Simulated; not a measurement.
# As4ZrZn, LDA with spin-orbit coupling: a self-consistent calculation at fixed positions

Program: an electronic-structure code (development build), plane waves with its own PAW datasets. The cell is a known structure type with other elements put in, at an estimated volume. It was generated, and needn't be a real material.

## Input

Lengths are in Å, energies in eV and positions fractional. Keys for the starting density, mixing and convergence are left out.

```yaml
crystal:
  lattice:
    - [0.0, 3.879554, 3.879554]
    - [3.879554, 0.0, 3.879554]
    - [3.879554, 3.879554, 0.0]
  atoms:
    - { symbol: As, position: [0.625, 0.625, 0.625] }
    - { symbol: As, position: [0.125, 0.625, 0.625] }
    - { symbol: As, position: [0.625, 0.625, 0.125] }
    - { symbol: As, position: [0.625, 0.125, 0.625] }
    - { symbol: Zr, position: [0.0, 0.0, 0.0] }
    - { symbol: Zn, position: [0.25, 0.25, 0.25] }
kpoints:
  mp_grid: { grid: [4, 4, 4], shift: [0.0, 0.0, 0.0] }
magnetization:
  noncollinear: true
  spin_orbit: true
scf:
  occupations: { method: fermi_dirac }
hamiltonian:
  pseudopotentials: { kind: paw_fr }
  xc: lda
basis:
  ecutwfc: 420
```

## Result

- Free energy: -26419.0417 eV per cell, -4403.1736 eV per atom (its zero depends on the PAW datasets)
- Energy extrapolated to zero smearing: -26418.9856 eV per cell
- Valence electrons: 84
- k-points at the start of the run: 8
- Spin: spinor wavefunctions, with every site's spin moment under 0.01 μB

Electrons near each atom are the smooth valence density's integral over a sphere (radii in Å: As 1.40, Zr 1.40, Zn 1.40). The spheres may overlap, only waves up to 11 Å⁻¹ are summed, and the values aren't ionic charges.

| Atom | Electrons |
|---|---|
| As 1 | 14.02 |
| As 2 | 14.02 |
| As 3 | 14.02 |
| As 4 | 14.02 |
| Zr 5 | 9.78 |
| Zn 6 | 11.05 |

Long-wave Fourier components of the smooth valence density, as its integral over the cell times exp(-iG·r), in electrons:

| h k l | d, Å | Re | Im |
|---|---|---|---|
| 0 1 0 | 4.480 | -8.97 | 7.28 |
| 1 0 0 | 4.480 | -8.97 | 7.28 |
| 1 1 1 | 4.480 | -8.97 | -7.28 |
| 0 0 1 | 4.480 | -8.97 | 7.28 |
| 1 1 0 | 3.880 | -2.04 | 0.00 |
| 0 1 1 | 3.880 | -2.04 | 0.00 |
| 1 0 1 | 3.880 | -2.04 | 0.00 |
| 1 -1 0 | 2.743 | 13.2 | 0.00 |
| 0 1 -1 | 2.743 | 13.2 | 0.00 |
| 1 0 -1 | 2.743 | 13.2 | 0.00 |
| 1 2 1 | 2.743 | 13.2 | 0.00 |
| 2 1 1 | 2.743 | 13.2 | 0.00 |
| 1 1 2 | 2.743 | 13.2 | 0.00 |
| 0 2 1 | 2.340 | 15.9 | 18.9 |

This state isn't known to be the ground state.
